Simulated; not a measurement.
# ZnPtC6N6, LDA: a self-consistent calculation at fixed positions

Program: an electronic-structure code (development build), plane waves with its own PAW datasets. The cell is strained, with displaced atoms. It was generated, and needn't be a real material.

## Input

Lengths are in Å, energies in eV and positions fractional. Keys for the starting density, mixing and convergence are left out.

```yaml
crystal:
  lattice:
    - [0.07686646, 5.22477666, 5.28545992]
    - [5.3426528, -0.03209285, 5.39441923]
    - [5.23212284, 5.22320601, 0.0784371]
  atoms:
    - { symbol: Zn, position: [0.49170756, 0.4861471, 0.51057398] }
    - { symbol: Pt, position: [0.00130852, 0.00277274, 0.00462778] }
    - { symbol: C, position: [0.19662628, 0.19666351, 0.80208982] }
    - { symbol: C, position: [0.79587667, 0.80116141, 0.19819314] }
    - { symbol: C, position: [0.80239819, 0.20652816, 0.18381251] }
    - { symbol: C, position: [0.19321432, 0.7959549, 0.81863148] }
    - { symbol: C, position: [0.19501397, 0.8125166, 0.19695872] }
    - { symbol: C, position: [0.81471648, 0.19045771, 0.8042535] }
    - { symbol: "N", position: [0.30442014, 0.29487708, 0.70256768] }
    - { symbol: "N", position: [0.71229558, 0.70636274, 0.29562398] }
    - { symbol: "N", position: [0.72018126, 0.28625538, 0.28369024] }
    - { symbol: "N", position: [0.29551783, 0.70334482, 0.71047083] }
    - { symbol: "N", position: [0.28995787, 0.69600093, 0.29894364] }
    - { symbol: "N", position: [0.71230275, 0.30023903, 0.69399576] }
kpoints:
  mp_grid: { grid: [3, 3, 3], shift: [0.0, 0.0, 0.5] }
magnetization:
  spin_polarized: false
scf:
  occupations: { method: fermi_dirac }
  lower_state_search: "off"
hamiltonian:
  pseudopotentials: { kind: paw }
  xc: lda
basis:
  ecutwfc: 420
```

## Result

- Free energy: -19175.5282 eV per cell, -1369.6806 eV per atom (its zero depends on the PAW datasets)
- Energy extrapolated to zero smearing: -19175.5282 eV per cell
- Valence electrons: 84
- k-points at the start of the run: 14
- Spin: not polarised

Electrons near each atom are the smooth valence density's integral over a sphere (radii in Å: Zn 1.40, Pt 1.40, C 1.06, N 1.02). The spheres may overlap, only waves up to 11 Å⁻¹ are summed, and the values aren't ionic charges.

| Atom | Electrons |
|---|---|
| Zn 1 | 11.38 |
| Pt 2 | 17.60 |
| C 3 | 4.89 |
| C 4 | 5.50 |
| C 5 | 5.61 |
| C 6 | 5.08 |
| C 7 | 5.16 |
| C 8 | 4.83 |
| N 9 | 5.50 |
| N 10 | 5.88 |
| N 11 | 5.90 |
| N 12 | 5.58 |
| N 13 | 5.62 |
| N 14 | 5.42 |

Long-wave Fourier components of the smooth valence density, as its integral over the cell times exp(-iG·r), in electrons:

| h k l | d, Å | Re | Im |
|---|---|---|---|
| 0 1 0 | 6.173 | 3.79 | -1.27 |
| 1 1 1 | 6.123 | 4.63 | -1.57 |
| 1 0 0 | 6.006 | 4.80 | -0.35 |
| 0 0 1 | 6.003 | 4.41 | 0.01 |
| 1 1 0 | 5.298 | 43.3 | 0.97 |
| 0 1 1 | 5.246 | 43.2 | -0.53 |
| 1 0 1 | 5.240 | 43.6 | -1.17 |
| 1 2 1 | 3.796 | 12.9 | 0.58 |
| 0 1 -1 | 3.736 | 14.0 | 1.77 |
| 1 -1 0 | 3.719 | 13.4 | 0.18 |
| 2 1 1 | 3.715 | 13.2 | 0.65 |
| 1 1 2 | 3.696 | 13.5 | -1.43 |
| 1 0 -1 | 3.663 | 13.1 | 1.64 |
| 1 2 0 | 3.227 | 2.35 | -3.19 |

This state isn't known to be the ground state.
